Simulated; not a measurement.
# Sb2Te2La2, a composed functional: a self-consistent calculation at fixed positions

Program: an electronic-structure code (development build), plane waves with its own PAW datasets. The cell is a known structure type with other elements put in, at an estimated volume. It was generated, and needn't be a real material.

## Input

Lengths are in Å, energies in eV and positions fractional. Keys for the starting density, mixing and convergence are left out.

```yaml
crystal:
  lattice:
    - [0.0, 4.433619, 0.0]
    - [4.433619, 0.0, 0.0]
    - [2.216809, 2.216809, -9.222098]
  atoms:
    - { symbol: Sb, position: [0.5, 0.0, 0.0] }
    - { symbol: Sb, position: [0.0, 0.5, 0.0] }
    - { symbol: Te, position: [0.3145, 0.3145, 0.371] }
    - { symbol: Te, position: [0.6855, 0.6855, 0.629] }
    - { symbol: La, position: [0.1195, 0.1195, 0.761] }
    - { symbol: La, position: [0.8805, 0.8805, 0.239] }
kpoints:
  mp_grid: { grid: [4, 4, 2], shift: [0.0, 0.0, 0.0] }
magnetization:
  spin_polarized: false
scf:
  occupations: { method: fermi_dirac }
  lower_state_search: "off"
hamiltonian:
  pseudopotentials: { kind: paw }
  xc: { exchange: { slater: 0.12, rpbe: 0.88 }, correlation: lda }
basis:
  ecutwfc: 420
```

## Result

- Free energy: -39689.6145 eV per cell, -6614.9358 eV per atom (its zero depends on the PAW datasets)
- Energy extrapolated to zero smearing: -39689.5617 eV per cell
- Valence electrons: 84
- k-points at the start of the run: 14
- Spin: not polarised

Electrons near each atom are the smooth valence density's integral over a sphere (radii in Å: Sb 1.40, Te 1.40, La 1.40). The spheres may overlap, only waves up to 11 Å⁻¹ are summed, and the values aren't ionic charges.

| Atom | Electrons |
|---|---|
| Sb 1 | 13.29 |
| Sb 2 | 13.29 |
| Te 3 | 14.19 |
| Te 4 | 14.19 |
| La 5 | 8.28 |
| La 6 | 8.28 |

Long-wave Fourier components of the smooth valence density, as its integral over the cell times exp(-iG·r), in electrons:

| h k l | d, Å | Re | Im |
|---|---|---|---|
| 0 0 1 | 9.222 | 8.66 | 0.00 |
| 0 0 2 | 4.611 | 8.48 | 0.00 |
| 0 1 0 | 4.311 | -0.18 | 0.00 |
| 0 1 1 | 4.311 | -0.18 | 0.00 |
| 1 0 0 | 4.311 | -0.18 | 0.00 |
| 1 0 1 | 4.311 | -0.18 | 0.00 |
| 0 1 -1 | 3.596 | 13.9 | 0.00 |
| 1 0 2 | 3.596 | 14.0 | 0.00 |
| 1 0 -1 | 3.596 | 13.9 | 0.00 |
| 0 1 2 | 3.596 | 14.0 | 0.00 |
| 1 1 1 | 3.135 | 9.59 | 0.00 |
| 1 -1 0 | 3.135 | 9.60 | 0.00 |
| 0 0 3 | 3.074 | 30.7 | 0.00 |
| 1 1 0 | 2.968 | -30.0 | 0.00 |

This state isn't known to be the ground state.
